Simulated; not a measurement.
# F6KAuBa2, PBE: a self-consistent calculation at fixed positions

Program: an electronic-structure code (development build), plane waves with its own PAW datasets. The cell is a known structure type with other elements put in, then strained and with its atoms displaced. It was generated, and needn't be a real material.

## Input

Lengths are in Å, energies in eV and positions fractional. Keys for the starting density, mixing and convergence are left out.

```yaml
crystal:
  lattice:
    - [-0.039724, 4.532263, 4.480403]
    - [4.356979, -0.039666, 4.480345]
    - [4.368311, 4.543538, -0.050998]
  atoms:
    - { symbol: F, position: [0.757678, 0.246784, 0.239189] }
    - { symbol: F, position: [0.223624, 0.75169, 0.242525] }
    - { symbol: F, position: [0.257059, 0.766492, 0.753909] }
    - { symbol: F, position: [0.796339, 0.214975, 0.751074] }
    - { symbol: F, position: [0.248602, 0.231255, 0.759918] }
    - { symbol: F, position: [0.782783, 0.757058, 0.271478] }
    - { symbol: K, position: [0.516005, 0.481321, 0.5011] }
    - { symbol: Au, position: [0.984875, 0.010911, 0.013334] }
    - { symbol: Ba, position: [0.282234, 0.241602, 0.245877] }
    - { symbol: Ba, position: [0.734402, 0.733196, 0.763033] }
kpoints:
  mp_grid: { grid: [4, 4, 4], shift: [0.5, 0.0, 0.0] }
magnetization:
  spin_polarized: false
scf:
  occupations: { method: fermi_dirac }
  lower_state_search: "off"
hamiltonian:
  pseudopotentials: { kind: paw }
  xc: pbe
basis:
  ecutwfc: 420
```

## Result

- Free energy: -31441.9398 eV per cell, -3144.1940 eV per atom (its zero depends on the PAW datasets)
- Energy extrapolated to zero smearing: -31441.9139 eV per cell
- Valence electrons: 90
- k-points at the start of the run: 32
- Spin: not polarised

Electrons near each atom are the smooth valence density's integral over a sphere (radii in Å: F 0.96, K 1.40, Au 1.40, Ba 1.40). The spheres may overlap, only waves up to 11 Å⁻¹ are summed, and the values aren't ionic charges.

| Atom | Electrons |
|---|---|
| F 1 | 6.75 |
| F 2 | 6.69 |
| F 3 | 6.69 |
| F 4 | 6.72 |
| F 5 | 6.70 |
| F 6 | 6.72 |
| K 7 | 8.15 |
| Au 8 | 18.26 |
| Ba 9 | 7.25 |
| Ba 10 | 7.26 |

Long-wave Fourier components of the smooth valence density, as its integral over the cell times exp(-iG·r), in electrons:

| h k l | d, Å | Re | Im |
|---|---|---|---|
| 0 0 1 | 5.201 | 9.89 | -1.19 |
| 1 0 0 | 5.185 | 11.2 | 1.96 |
| 0 1 0 | 5.183 | 11.8 | -1.77 |
| 1 1 1 | 5.123 | 16.5 | -1.42 |
| 1 0 1 | 4.557 | 23.4 | -1.91 |
| 1 1 0 | 4.505 | 23.5 | 0.38 |
| 0 1 1 | 4.382 | 22.8 | -1.07 |
| 0 1 -1 | 3.222 | 14.4 | -1.59 |
| 2 1 1 | 3.186 | 15.2 | 1.09 |
| 1 -1 0 | 3.169 | 14.2 | 0.19 |
| 1 0 -1 | 3.160 | 13.2 | 1.35 |
| 1 1 2 | 3.149 | 13.2 | -5.19 |
| 1 2 1 | 3.123 | 13.9 | 4.13 |
| 1 -1 1 | 2.746 | 1.69 | 2.69 |

This state isn't known to be the ground state.
